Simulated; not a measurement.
# Ti2Ga4, revPBE: a self-consistent calculation at fixed positions

Program: an electronic-structure code (development build), plane waves with its own PAW datasets. The cell is a known structure type with other elements put in, at an estimated volume. It was generated, and needn't be a real material.

## Input

Lengths are in Å, energies in eV and positions fractional. Keys for the starting density, mixing and convergence are left out.

```yaml
crystal:
  lattice:
    - [-1.976553, 3.237311, 3.796393]
    - [3.953106, 0.0, 0.0]
    - [1.976553, 3.237311, -3.796393]
  atoms:
    - { symbol: Ti, position: [0.8116, 0.5616, 0.6884] }
    - { symbol: Ti, position: [0.1884, 0.4384, 0.3116] }
    - { symbol: Ga, position: [0.2117, 0.1608, 0.8901] }
    - { symbol: Ga, position: [0.6099, 0.1608, 0.2883] }
    - { symbol: Ga, position: [0.7883, 0.8392, 0.1099] }
    - { symbol: Ga, position: [0.3901, 0.8392, 0.7117] }
kpoints:
  mp_grid: { grid: [4, 5, 4], shift: [0.5, 0.5, 0.5] }
magnetization:
  spin_polarized: false
scf:
  occupations: { method: fermi_dirac }
  lower_state_search: "off"
hamiltonian:
  pseudopotentials: { kind: paw }
  xc: revpbe
basis:
  ecutwfc: 420
```

## Result

- Free energy: -20155.3337 eV per cell, -3359.2223 eV per atom (its zero depends on the PAW datasets)
- Energy extrapolated to zero smearing: -20155.2910 eV per cell
- Valence electrons: 76
- k-points at the start of the run: 26
- Spin: not polarised

Electrons near each atom are the smooth valence density's integral over a sphere (radii in Å: Ti 1.40, Ga 1.40). The spheres may overlap, only waves up to 11 Å⁻¹ are summed, and the values aren't ionic charges.

| Atom | Electrons |
|---|---|
| Ti 1 | 10.64 |
| Ti 2 | 10.64 |
| Ga 3 | 12.41 |
| Ga 4 | 12.41 |
| Ga 5 | 12.41 |
| Ga 6 | 12.41 |

Long-wave Fourier components of the smooth valence density, as the integral over the cell of the density times exp(-iG·r), in electrons:

| h k l | d, Å | Re | Im |
|---|---|---|---|
| 0 0 1 | 4.927 | 4.47 | 0.00 |
| 1 0 0 | 4.927 | -4.47 | 0.00 |
| 1 0 -1 | 3.796 | -5.48 | 0.00 |
| 0 1 0 | 3.506 | 5.82 | 0.00 |
| 1 -1 -1 | 3.506 | 5.82 | 0.00 |
| 1 0 1 | 3.237 | 15.0 | 0.00 |
| 0 1 -1 | 2.522 | 18.0 | 0.00 |
| 1 1 0 | 2.522 | -18.0 | 0.00 |
| 1 -1 -2 | 2.522 | 18.0 | 0.00 |
| 2 -1 -1 | 2.522 | -18.0 | 0.00 |
| 0 0 2 | 2.463 | -19.9 | 0.00 |
| 2 0 0 | 2.463 | -19.9 | 0.00 |
| 0 1 2 | 2.379 | 24.2 | 0.00 |
| 1 1 1 | 2.379 | 24.2 | 0.00 |

This state isn't known to be the ground state.
